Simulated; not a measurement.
# CuSOCa2Br2, RPBE with spin-orbit coupling: a self-consistent calculation at fixed positions

Program: an electronic-structure code (development build), plane waves with its own PAW datasets. The cell is a crystal's, with a point defect. It was generated, and needn't be a real material.

## Input

Lengths are in Å, energies in eV and positions fractional. Keys for the starting density, mixing and convergence are left out.

```yaml
crystal:
  lattice:
    - [-0.003677, 4.032291, 0.016634]
    - [4.035092, -0.003677, 0.036217]
    - [1.935031, 1.977252, -9.051349]
  atoms:
    - { symbol: Cu, position: [0.990211, 0.020818, 0.003119], spin: 1, spin_axis: [0.20445, 0.20891, -0.95633] }
    - { symbol: S, position: [0.496427, 0.006925, 0.996186] }
    - { symbol: O, position: [0.996859, 0.509037, 0.002867] }
    - { symbol: Ca, position: [0.416362, 0.408577, 0.176403] }
    - { symbol: Ca, position: [0.596211, 0.583402, 0.818771] }
    - { symbol: Br, position: [0.184983, 0.154779, 0.650891] }
    - { symbol: Br, position: [0.840371, 0.82499, 0.340884] }
kpoints:
  mp_grid: { grid: [5, 5, 2], shift: [0.0, 0.5, 0.0] }
magnetization:
  noncollinear: true
  spin_orbit: true
scf:
  occupations: { method: gaussian, width: 0.0976 }
hamiltonian:
  pseudopotentials: { kind: paw_fr }
  xc: rpbe
basis:
  ecutwfc: 420
```

## Result

- Free energy: -17334.7151 eV per cell, -2476.3879 eV per atom (its zero depends on the PAW datasets)
- Energy extrapolated to zero smearing: -17334.7129 eV per cell
- Valence electrons: 65
- k-points at the start of the run: 50
- Spin: spinor wavefunctions, with every site's spin moment under 0.01 μB

Electrons near each atom are the smooth valence density's integral over a sphere (radii in Å: Cu 1.40, S 1.32, O 0.95, Ca 1.40, Br 1.40). The spheres may overlap, only waves up to 11 Å⁻¹ are summed, and the values aren't ionic charges.

| Atom | Electrons |
|---|---|
| Cu 1 | 19.38 |
| S 2 | 6.08 |
| O 3 | 5.63 |
| Ca 4 | 8.51 |
| Ca 5 | 8.49 |
| Br 6 | 6.09 |
| Br 7 | 6.09 |

Long-wave Fourier components of the smooth valence density, as its integral over the cell times exp(-iG·r), in electrons:

| h k l | d, Å | Re | Im |
|---|---|---|---|
| 0 0 1 | 9.076 | 30.4 | -0.40 |
| 0 0 2 | 4.538 | 13.6 | -1.11 |
| 0 1 0 | 3.954 | 7.37 | -1.99 |
| 1 0 0 | 3.943 | 9.80 | 1.14 |
| 1 0 1 | 3.929 | 9.76 | 0.57 |
| 0 1 1 | 3.924 | 6.77 | -2.21 |
| 0 1 -1 | 3.385 | 7.57 | -2.01 |
| 1 0 -1 | 3.368 | 11.0 | 2.10 |
| 1 0 2 | 3.343 | 11.0 | 0.23 |
| 0 1 2 | 3.329 | 7.92 | -2.81 |
| 0 0 3 | 3.026 | 16.3 | -0.96 |
| 1 -1 0 | 2.855 | 22.9 | 0.78 |
| 1 1 1 | 2.849 | 23.1 | -0.95 |
| 1 1 0 | 2.733 | 9.50 | -0.77 |

This state isn't known to be the ground state.
